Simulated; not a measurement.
# Os2C2O6, PBE: a self-consistent calculation at fixed positions

Program: an electronic-structure code (development build), plane waves with its own PAW datasets. The cell is a known structure type with other elements put in, then strained and with its atoms displaced. It was generated, and needn't be a real material.

## Input

Lengths are in Å, energies in eV and positions fractional. Keys for the starting density, mixing and convergence are left out.

```yaml
crystal:
  lattice:
    - [2.280766, 3.945941, 0.001818]
    - [-2.280175, 3.9456, -0.020674]
    - [0.022277, -2.641391, 4.571242]
  atoms:
    - { symbol: Os, position: [0.002437, 0.995294, 0.000101] }
    - { symbol: Os, position: [0.501736, 0.490933, 0.497802] }
    - { symbol: C, position: [0.249632, 0.251381, 0.748301] }
    - { symbol: C, position: [0.757973, 0.752209, 0.256005] }
    - { symbol: O, position: [0.525254, 0.971474, 0.744809] }
    - { symbol: O, position: [0.250589, 0.531875, 0.755211] }
    - { symbol: O, position: [0.973703, 0.24875, 0.750044] }
    - { symbol: O, position: [0.476903, 0.019358, 0.249384] }
    - { symbol: O, position: [0.753942, 0.472004, 0.248863] }
    - { symbol: O, position: [0.030857, 0.747234, 0.249077] }
kpoints:
  mp_grid: { grid: [5, 5, 4], shift: [0.0, 0.0, 0.0] }
magnetization:
  spin_polarized: false
scf:
  occupations: { method: fermi_dirac }
  lower_state_search: "off"
hamiltonian:
  pseudopotentials: { kind: paw }
  xc: pbe
basis:
  ecutwfc: 420
```

## Result

- Free energy: -26664.0001 eV per cell, -2666.4000 eV per atom (its zero depends on the PAW datasets)
- Energy extrapolated to zero smearing: -26663.9983 eV per cell
- Valence electrons: 76
- k-points at the start of the run: 51
- Spin: not polarised

Electrons near each atom are the smooth valence density's integral over a sphere (radii in Å: Os 1.40, C 1.06, O 0.95). The spheres may overlap, only waves up to 11 Å⁻¹ are summed, and the values aren't ionic charges.

| Atom | Electrons |
|---|---|
| Os 1 | 15.58 |
| Os 2 | 15.53 |
| C 3 | 6.27 |
| C 4 | 6.40 |
| O 5 | 6.11 |
| O 6 | 6.14 |
| O 7 | 6.11 |
| O 8 | 6.15 |
| O 9 | 6.12 |
| O 10 | 6.15 |

Long-wave Fourier components of the smooth valence density, as its integral over the cell times exp(-iG·r), in electrons:

| h k l | d, Å | Re | Im |
|---|---|---|---|
| 0 0 1 | 4.565 | -0.05 | -0.18 |
| 1 0 0 | 3.801 | 0.19 | -0.12 |
| 1 1 -1 | 3.796 | 0.17 | -0.28 |
| 0 1 0 | 3.783 | 0.03 | 0.09 |
| 0 1 -1 | 3.437 | 9.28 | 0.66 |
| 1 0 -1 | 3.412 | 9.63 | -0.41 |
| 1 1 0 | 3.412 | 9.65 | 0.52 |
| 1 0 1 | 2.595 | 24.4 | -0.44 |
| 1 1 -2 | 2.592 | 24.4 | 0.14 |
| 0 1 1 | 2.573 | 23.7 | 0.79 |
| 0 0 2 | 2.282 | -10.9 | 0.14 |
| 1 -1 0 | 2.280 | 6.46 | -0.50 |
| 2 1 -1 | 2.279 | 7.05 | 0.17 |
| 1 2 -1 | 2.279 | 7.05 | 0.91 |

This state isn't known to be the ground state.
